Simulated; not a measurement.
# Bi2Cr2O10As2, r2SCAN: a self-consistent calculation at fixed positions

Program: an electronic-structure code (development build), plane waves with its own PAW datasets. The cell is a known structure type with other elements put in, then strained and with its atoms displaced. It was generated, and needn't be a real material.

## Input

Lengths are in Å, energies in eV and positions fractional. Keys for the starting density, mixing and convergence are left out.

```yaml
crystal:
  lattice:
    - [3.827043, 5.503832, 0.000228]
    - [-3.631468, 5.504681, -0.000675]
    - [-1.835936, -0.542016, 4.822826]
  atoms:
    - { symbol: Bi, position: [0.956625, 0.275367, 0.898183] }
    - { symbol: Bi, position: [0.044441, 0.719887, 0.109595] }
    - { symbol: Cr, position: [0.724523, 0.135438, 0.322833] }
    - { symbol: Cr, position: [0.268263, 0.864547, 0.673987] }
    - { symbol: O, position: [0.924921, 0.004938, 0.729761] }
    - { symbol: O, position: [0.069072, 0.001723, 0.26747] }
    - { symbol: As, position: [0.374847, 0.318229, 0.648215] }
    - { symbol: As, position: [0.623563, 0.684794, 0.348302] }
    - { symbol: O, position: [0.236026, 0.555378, 0.618267] }
    - { symbol: O, position: [0.767796, 0.443502, 0.392253] }
    - { symbol: O, position: [0.300192, 0.16342, 0.758944] }
    - { symbol: O, position: [0.708062, 0.832038, 0.243437] }
    - { symbol: O, position: [0.46394, 0.242471, 0.392254] }
    - { symbol: O, position: [0.536445, 0.756976, 0.596664] }
    - { symbol: O, position: [0.59397, 0.288034, 0.900617] }
    - { symbol: O, position: [0.408004, 0.711401, 0.10432] }
kpoints:
  mp_grid: { grid: [3, 3, 4], shift: [0.0, 0.0, 0.0] }
magnetization:
  spin_polarized: false
scf:
  occupations: { method: fermi_dirac }
  lower_state_search: "off"
hamiltonian:
  pseudopotentials: { kind: paw }
  xc: r2scan
basis:
  ecutwfc: 500
```

## Result

- Free energy: -46986.0578 eV per cell, -2936.6286 eV per atom (its zero depends on the PAW datasets)
- Energy extrapolated to zero smearing: -46985.7831 eV per cell
- Valence electrons: 148
- k-points at the start of the run: 19
- Spin: not polarised

Electrons near each atom are the smooth valence density's integral over a sphere (radii in Å: Bi 1.40, Cr 1.40, O 0.95, As 1.40). The spheres may overlap, only waves up to 11 Å⁻¹ are summed, and the values aren't ionic charges.

| Atom | Electrons |
|---|---|
| Bi 1 | 12.72 |
| Bi 2 | 12.68 |
| Cr 3 | 13.85 |
| Cr 4 | 13.67 |
| O 5 | 5.73 |
| O 6 | 5.74 |
| As 7 | 19.84 |
| As 8 | 20.13 |
| O 9 | 6.20 |
| O 10 | 6.16 |
| O 11 | 6.28 |
| O 12 | 6.30 |
| O 13 | 5.93 |
| O 14 | 5.97 |
| O 15 | 5.99 |
| O 16 | 6.03 |

Long-wave Fourier components of the smooth valence density, as its integral over the cell times exp(-iG·r), in electrons:

| h k l | d, Å | Re | Im |
|---|---|---|---|
| 0 1 0 | 5.944 | 5.62 | -0.15 |
| 1 0 0 | 5.820 | -10.9 | 0.09 |
| 1 1 0 | 5.470 | 16.4 | 0.44 |
| 0 0 1 | 4.823 | -16.3 | -0.85 |
| 1 0 -1 | 4.601 | -10.9 | -0.13 |
| 0 1 1 | 4.284 | 21.7 | -0.65 |
| 1 1 -1 | 3.837 | 1.89 | -0.60 |
| 1 -1 0 | 3.487 | 4.58 | 0.23 |
| 1 -1 -1 | 3.468 | -14.8 | 0.18 |
| 1 1 1 | 3.432 | 6.51 | 0.53 |
| 0 1 -1 | 3.369 | -18.4 | -0.52 |
| 1 2 0 | 3.263 | 33.4 | -0.44 |
| 2 1 0 | 3.201 | 19.1 | -0.69 |
| 1 0 1 | 3.198 | 54.0 | 0.36 |

This state isn't known to be the ground state.
